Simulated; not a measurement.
# Ga3Mg3La2Gd, PBE: a self-consistent calculation at fixed positions

Program: an electronic-structure code (development build), plane waves with its own PAW datasets. The cell is a crystal's, with a point defect. It was generated, and needn't be a real material.

## Input

Lengths are in Å, energies in eV and positions fractional. Keys for the starting density, mixing and convergence are left out.

```yaml
crystal:
  lattice:
    - [7.690759, -0.061005, -0.040374]
    - [-3.898211, 6.646011, 0.054326]
    - [-0.024409, 0.023832, 4.546786]
  atoms:
    - { symbol: Ga, position: [0.327808, 0.633258, 0.478181] }
    - { symbol: Ga, position: [0.663423, 0.283954, 0.448794] }
    - { symbol: Ga, position: [0.96739, 0.993751, 0.998735] }
    - { symbol: Mg, position: [0.275777, 0.026751, 0.530164] }
    - { symbol: Mg, position: [0.780822, 0.73579, 0.537043] }
    - { symbol: Mg, position: [0.045258, 0.294227, 0.465115] }
    - { symbol: La, position: [0.562534, 0.007482, 0.919599] }
    - { symbol: Gd, position: [0.522155, 0.4756, 0.005351] }
    - { symbol: La, position: [0.036874, 0.588971, 0.9648] }
kpoints:
  mp_grid: { grid: [3, 3, 4], shift: [0.0, 0.5, 0.5] }
magnetization:
  spin_polarized: false
scf:
  occupations: { method: fermi_dirac }
  lower_state_search: "off"
hamiltonian:
  pseudopotentials: { kind: paw }
  xc: pbe
basis:
  ecutwfc: 420
```

## Result

- Free energy: -38947.8611 eV per cell, -4327.5401 eV per atom (its zero depends on the PAW datasets)
- Energy extrapolated to zero smearing: -38947.3639 eV per cell
- Valence electrons: 109
- k-points at the start of the run: 18
- Spin: not polarised

Electrons near each atom are the smooth valence density's integral over a sphere (radii in Å: Ga 1.40, Mg 1.40, La 1.40, Gd 1.40). The spheres may overlap, only waves up to 11 Å⁻¹ are summed, and the values aren't ionic charges.

| Atom | Electrons |
|---|---|
| Ga 1 | 12.10 |
| Ga 2 | 12.14 |
| Ga 3 | 11.88 |
| Mg 4 | 8.98 |
| Mg 5 | 8.98 |
| Mg 6 | 9.02 |
| La 7 | 8.29 |
| Gd 8 | 15.83 |
| La 9 | 8.24 |

Long-wave Fourier components of the smooth valence density, as its integral over the cell times exp(-iG·r), in electrons:

| h k l | d, Å | Re | Im |
|---|---|---|---|
| 1 -1 0 | 6.694 | 6.48 | -1.93 |
| 0 1 0 | 6.615 | -7.21 | -1.75 |
| 1 0 0 | 6.603 | -6.28 | 3.04 |
| 0 0 1 | 4.546 | -8.43 | 1.15 |
| 1 -2 0 | 3.852 | 6.07 | -14.2 |
| 2 -1 0 | 3.845 | 15.1 | 16.2 |
| 1 1 0 | 3.800 | 18.7 | 1.63 |
| 1 -1 -1 | 3.786 | 13.3 | -3.20 |
| 0 1 1 | 3.765 | -3.66 | 9.65 |
| 1 0 -1 | 3.751 | 0.68 | 7.31 |
| 1 0 1 | 3.738 | 0.78 | 7.27 |
| 1 -1 1 | 3.736 | 17.5 | -2.10 |
| 0 1 -1 | 3.729 | 8.10 | -1.42 |
| 2 -2 0 | 3.347 | 10.5 | -3.86 |

This state isn't known to be the ground state.
